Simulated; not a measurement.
# P2Rb2H4O8, PBE: a self-consistent calculation at fixed positions

Program: an electronic-structure code (development build), plane waves with its own PAW datasets. The cell comes from a database entry, at a slightly scaled volume.

## Input

Lengths are in Å, energies in eV and positions fractional. Keys for the starting density, mixing and convergence are left out.

```yaml
crystal:
  lattice:
    - [6.135317, 0.0, 4.532893]
    - [0.0, 6.172108, 0.0]
    - [-1.574082, 0.0, 4.532893]
  atoms:
    - { symbol: P, position: [0.2458, 0.75, 0.2883] }
    - { symbol: P, position: [0.7542, 0.25, 0.7117] }
    - { symbol: Rb, position: [0.2619, 0.25, 0.7904] }
    - { symbol: Rb, position: [0.7381, 0.75, 0.2096] }
    - { symbol: H, position: [0.413101, 0.75, 0.791759] }
    - { symbol: H, position: [0.586899, 0.25, 0.208241] }
    - { symbol: O, position: [0.3998, 0.75, 0.9987] }
    - { symbol: O, position: [0.6002, 0.25, 0.0013] }
    - { symbol: O, position: [0.3355, 0.75, 0.5204] }
    - { symbol: O, position: [0.6645, 0.25, 0.4796] }
    - { symbol: H, position: [0.0, 0.5, 0.5] }
    - { symbol: H, position: [0.0, 0.0, 0.5] }
    - { symbol: O, position: [0.1303, 0.55, 0.2878] }
    - { symbol: O, position: [0.8697, 0.05, 0.7122] }
    - { symbol: O, position: [0.8697, 0.45, 0.7122] }
    - { symbol: O, position: [0.1303, 0.95, 0.2878] }
kpoints:
  mp_grid: { grid: [3, 3, 4], shift: [0.0, 0.0, 0.5] }
magnetization:
  spin_polarized: false
scf:
  occupations: { method: fermi_dirac }
  lower_state_search: "off"
hamiltonian:
  pseudopotentials: { kind: paw }
  xc: pbe
basis:
  ecutwfc: 420
```

## Result

- Free energy: -12657.2455 eV per cell, -791.0778 eV per atom (its zero depends on the PAW datasets)
- Energy extrapolated to zero smearing: -12657.2455 eV per cell
- Valence electrons: 80
- k-points at the start of the run: 12
- Spin: not polarised

Electrons near each atom are the smooth valence density's integral over a sphere (radii in Å: P 1.39, Rb 1.40, H 0.66, O 0.95). The spheres may overlap, only waves up to 11 Å⁻¹ are summed, and the values aren't ionic charges.

| Atom | Electrons |
|---|---|
| P 1 | 10.45 |
| P 2 | 10.45 |
| Rb 3 | 7.45 |
| Rb 4 | 7.45 |
| H 5 | 1.04 |
| H 6 | 1.04 |
| O 7 | 6.10 |
| O 8 | 6.10 |
| O 9 | 5.96 |
| O 10 | 5.96 |
| H 11 | 0.76 |
| H 12 | 0.76 |
| O 13 | 5.97 |
| O 14 | 5.97 |
| O 15 | 5.97 |
| O 16 | 5.97 |

Long-wave Fourier components of the smooth valence density, as its integral over the cell times exp(-iG·r), in electrons:

| h k l | d, Å | Re | Im |
|---|---|---|---|
| 1 0 0 | 7.283 | -0.12 | 0.00 |
| 1 1 0 | 4.709 | 14.8 | 0.00 |
| 1 -1 0 | 4.709 | -14.8 | 0.00 |
| 0 0 1 | 4.581 | -4.31 | 0.00 |
| 1 0 1 | 4.533 | -15.7 | 0.00 |
| 0 1 1 | 3.679 | 17.9 | 0.00 |
| 0 1 -1 | 3.679 | -17.9 | 0.00 |
| 1 1 1 | 3.654 | -2.17 | 0.00 |
| 1 -1 1 | 3.654 | 2.17 | 0.00 |
| 2 0 0 | 3.641 | -15.9 | 0.00 |
| 1 0 -1 | 3.443 | -0.98 | 0.00 |
| 2 0 1 | 3.383 | -17.0 | 0.00 |
| 2 1 0 | 3.136 | -10.8 | 0.00 |
| 2 -1 0 | 3.136 | 10.8 | 0.00 |

This state isn't known to be the ground state.
